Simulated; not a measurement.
# As4Co2Er2, PBE: a self-consistent calculation at fixed positions

Program: an electronic-structure code (development build), plane waves with its own PAW datasets. The cell is a known structure type with other elements put in, then strained and with its atoms displaced. It was generated, and needn't be a real material.

## Input

Lengths are in Å, energies in eV and positions fractional. Keys for the starting density, mixing and convergence are left out.

```yaml
crystal:
  lattice:
    - [4.03946, 0.065827, 0.039309]
    - [0.065827, 4.006128, -0.026039]
    - [0.090784, -0.060135, 8.774085]
  atoms:
    - { symbol: As, position: [0.740029, 0.23386, 0.003037] }
    - { symbol: As, position: [0.252929, 0.764065, 0.00066] }
    - { symbol: As, position: [0.237409, 0.253462, 0.656427] }
    - { symbol: As, position: [0.737325, 0.776372, 0.348662] }
    - { symbol: Co, position: [0.740296, 0.247968, 0.505027] }
    - { symbol: Co, position: [0.249431, 0.741438, 0.488592] }
    - { symbol: Er, position: [0.251066, 0.255785, 0.238755] }
    - { symbol: Er, position: [0.759018, 0.762954, 0.755687] }
kpoints:
  mp_grid: { grid: [5, 5, 2], shift: [0.5, 0.0, 0.5] }
magnetization:
  spin_polarized: false
scf:
  occupations: { method: fermi_dirac }
  lower_state_search: "off"
hamiltonian:
  pseudopotentials: { kind: paw }
  xc: pbe
basis:
  ecutwfc: 420
```

## Result

- Free energy: -53854.7129 eV per cell, -6731.8391 eV per atom (its zero depends on the PAW datasets)
- Energy extrapolated to zero smearing: -53854.1437 eV per cell
- Valence electrons: 138
- k-points at the start of the run: 25
- Spin: not polarised

Electrons near each atom are the smooth valence density's integral over a sphere (radii in Å: As 1.40, Co 1.39, Er 1.40). The spheres may overlap, only waves up to 11 Å⁻¹ are summed, and the values aren't ionic charges.

| Atom | Electrons |
|---|---|
| As 1 | 14.06 |
| As 2 | 14.05 |
| As 3 | 14.28 |
| As 4 | 14.35 |
| Co 5 | 16.84 |
| Co 6 | 16.83 |
| Er 7 | 20.12 |
| Er 8 | 20.10 |

Long-wave Fourier components of the smooth valence density, as its integral over the cell times exp(-iG·r), in electrons:

| h k l | d, Å | Re | Im |
|---|---|---|---|
| 0 0 1 | 8.772 | -18.1 | -0.69 |
| 0 0 2 | 4.386 | 9.67 | -0.35 |
| 1 0 0 | 4.037 | -0.93 | -0.08 |
| 0 1 0 | 4.004 | 4.11 | -0.22 |
| 1 0 1 | 3.696 | -15.4 | 1.62 |
| 0 1 -1 | 3.662 | 14.5 | -0.96 |
| 1 0 -1 | 3.639 | 15.2 | -3.39 |
| 0 1 1 | 3.624 | -11.0 | -0.48 |
| 1 0 2 | 3.001 | -21.2 | -0.77 |
| 0 1 -2 | 2.978 | 24.8 | -1.30 |
| 1 0 -2 | 2.941 | 16.3 | 1.89 |
| 0 1 2 | 2.937 | -24.0 | 2.22 |
| 0 0 3 | 2.924 | 9.67 | -3.34 |
| 1 1 0 | 2.891 | -3.60 | 5.05 |

This state isn't known to be the ground state.
